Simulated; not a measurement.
# Cu4CdYb, a composed functional: a self-consistent calculation at fixed positions

Program: an electronic-structure code (development build), plane waves with its own PAW datasets. The cell is a slab in vacuum. It was generated, and needn't be a real material.

## Input

Lengths are in Å, energies in eV and positions fractional. Keys for the starting density, mixing and convergence are left out.

```yaml
crystal:
  lattice:
    - [5.171962, 0.0, 0.0]
    - [2.613254, -4.473772, 0.0]
    - [0.0, 0.0, 20.81211938]
  atoms:
    - { symbol: Cu, position: [0.530679, 0.49001, 0.48091866] }
    - { symbol: Cu, position: [0.700883, 0.676347, 0.59158412] }
    - { symbol: Cu, position: [0.024246, 0.548733, 0.48241621] }
    - { symbol: Cu, position: [0.490982, 0.022875, 0.47905641] }
    - { symbol: Cd, position: [0.001356, 0.040291, 0.40841588] }
    - { symbol: Yb, position: [0.043393, 0.00741, 0.55330831] }
kpoints:
  mp_grid: { grid: [4, 4, 1], shift: [0.0, 0.5, 0.0] }
magnetization:
  spin_polarized: false
scf:
  occupations: { method: fermi_dirac }
  lower_state_search: "off"
hamiltonian:
  pseudopotentials: { kind: paw }
  xc: { exchange: pbe, correlation: lyp }
efield:
  axis: 3
  dipole_correction: true
  amplitude: 0.006
basis:
  ecutwfc: 420
```

## Result

- Free energy: -48536.4646 eV per cell, -8089.4108 eV per atom (its zero depends on the PAW datasets)
- Energy extrapolated to zero smearing: -48536.3826 eV per cell
- Valence electrons: 120
- k-points at the start of the run: 8
- Spin: not polarised

Electrons near each atom are the smooth valence density's integral over a sphere (radii in Å: Cu 1.40, Cd 1.40, Yb 1.40). The spheres may overlap, only waves up to 11 Å⁻¹ are summed, and the values aren't ionic charges.

| Atom | Electrons |
|---|---|
| Cu 1 | 18.42 |
| Cu 2 | 18.19 |
| Cu 3 | 18.45 |
| Cu 4 | 18.43 |
| Cd 5 | 18.66 |
| Yb 6 | 22.04 |

Long-wave Fourier components of the smooth valence density, as its integral over the cell times exp(-iG·r), in electrons:

| h k l | d, Å | Re | Im |
|---|---|---|---|
| 0 0 1 | 20.812 | -111 | 0.48 |
| 0 0 2 | 10.406 | 87.4 | -0.33 |
| 0 0 3 | 6.937 | -56.6 | -1.01 |
| 0 0 4 | 5.203 | 27.6 | 3.94 |
| 1 1 0 | 4.489 | 7.42 | -15.3 |
| 0 1 0 | 4.474 | 11.9 | 11.5 |
| 1 0 0 | 4.466 | 13.6 | 10.2 |
| 1 1 1 | 4.389 | 0.94 | 5.27 |
| 1 1 -1 | 4.389 | -12.6 | 19.5 |
| 0 1 1 | 4.374 | -19.3 | -14.4 |
| 0 1 -1 | 4.374 | 0.43 | -5.10 |
| 1 0 1 | 4.367 | -17.8 | -11.0 |
| 1 0 -1 | 4.367 | -3.80 | -4.75 |
| 0 0 5 | 4.162 | -7.31 | -8.56 |

This state isn't known to be the ground state.
